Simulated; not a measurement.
# La6Sb2O6, r2SCAN: a self-consistent calculation at fixed positions

Program: an electronic-structure code (development build), plane waves with its own PAW datasets. The cell is a known structure type with other elements put in, at an estimated volume, with no exact symmetry. It was generated, and needn't be a real material.

## Input

Lengths are in Å, energies in eV and positions fractional. Keys for the starting density, mixing and convergence are left out.

```yaml
crystal:
  lattice:
    - [0.00168399, 4.17774483, 0.08034979]
    - [6.99436178, -2.08602973, 0.01912903]
    - [-1.13091889, 1.87622968, -10.91244744]
  atoms:
    - { symbol: La, position: [0.616447, 0.790364, 0.557902] }
    - { symbol: La, position: [0.395714, 0.210011, 0.437539] }
    - { symbol: La, position: [0.611224, 0.358759, 0.102187] }
    - { symbol: La, position: [0.350747, 0.654631, 0.899602] }
    - { symbol: La, position: [0.162505, 0.095591, 0.792411] }
    - { symbol: La, position: [0.855272, 0.897137, 0.20752] }
    - { symbol: Sb, position: [0.114849, 0.563518, 0.323541] }
    - { symbol: Sb, position: [0.861572, 0.443108, 0.683168] }
    - { symbol: O, position: [0.189212, 0.964638, 0.582023] }
    - { symbol: O, position: [0.833441, 0.031035, 0.413632] }
    - { symbol: O, position: [0.431718, 0.087199, 0.204877] }
    - { symbol: O, position: [0.559258, 0.917654, 0.802056] }
    - { symbol: O, position: [0.165159, 0.313168, 0.994374] }
    - { symbol: O, position: [0.841839, 0.69867, 0.017933] }
kpoints:
  mp_grid: { grid: [5, 3, 2], shift: [0.0, 0.0, 0.0] }
magnetization:
  spin_polarized: false
scf:
  occupations: { method: fermi_dirac }
  lower_state_search: "off"
hamiltonian:
  pseudopotentials: { kind: paw }
  xc: r2scan
basis:
  ecutwfc: 500
```

## Result

- Free energy: -54024.9298 eV per cell, -3858.9236 eV per atom (its zero depends on the PAW datasets)
- Energy extrapolated to zero smearing: -54024.9275 eV per cell
- Valence electrons: 132
- k-points at the start of the run: 16
- Spin: not polarised

Electrons near each atom are the smooth valence density's integral over a sphere (radii in Å: La 1.40, Sb 1.40, O 0.95). The spheres may overlap, only waves up to 11 Å⁻¹ are summed, and the values aren't ionic charges.

| Atom | Electrons |
|---|---|
| La 1 | 8.14 |
| La 2 | 8.14 |
| La 3 | 8.24 |
| La 4 | 8.23 |
| La 5 | 8.17 |
| La 6 | 8.21 |
| Sb 7 | 13.24 |
| Sb 8 | 13.22 |
| O 9 | 5.71 |
| O 10 | 5.72 |
| O 11 | 5.69 |
| O 12 | 5.71 |
| O 13 | 5.67 |
| O 14 | 5.68 |

Long-wave Fourier components of the smooth valence density, as its integral over the cell times exp(-iG·r), in electrons:

| h k l | d, Å | Re | Im |
|---|---|---|---|
| 0 0 1 | 10.937 | -4.47 | -0.80 |
| 0 1 0 | 6.952 | 0.03 | 1.43 |
| 0 1 -1 | 6.187 | -7.09 | -0.10 |
| 0 1 1 | 5.592 | -9.93 | 0.08 |
| 0 0 2 | 5.468 | -6.44 | 0.62 |
| 0 1 -2 | 4.551 | 2.32 | -0.27 |
| 0 1 2 | 4.083 | -4.96 | 1.48 |
| 1 0 0 | 3.979 | 5.57 | -0.56 |
| 1 -1 0 | 3.941 | -3.37 | -3.67 |
| 1 -1 1 | 3.934 | 5.17 | -0.99 |
| 1 0 1 | 3.883 | -5.39 | -2.44 |
| 0 0 3 | 3.646 | 6.39 | -2.03 |
| 1 0 -1 | 3.610 | -2.67 | 0.12 |
| 1 -1 -1 | 3.516 | 9.13 | 2.34 |

This state isn't known to be the ground state.
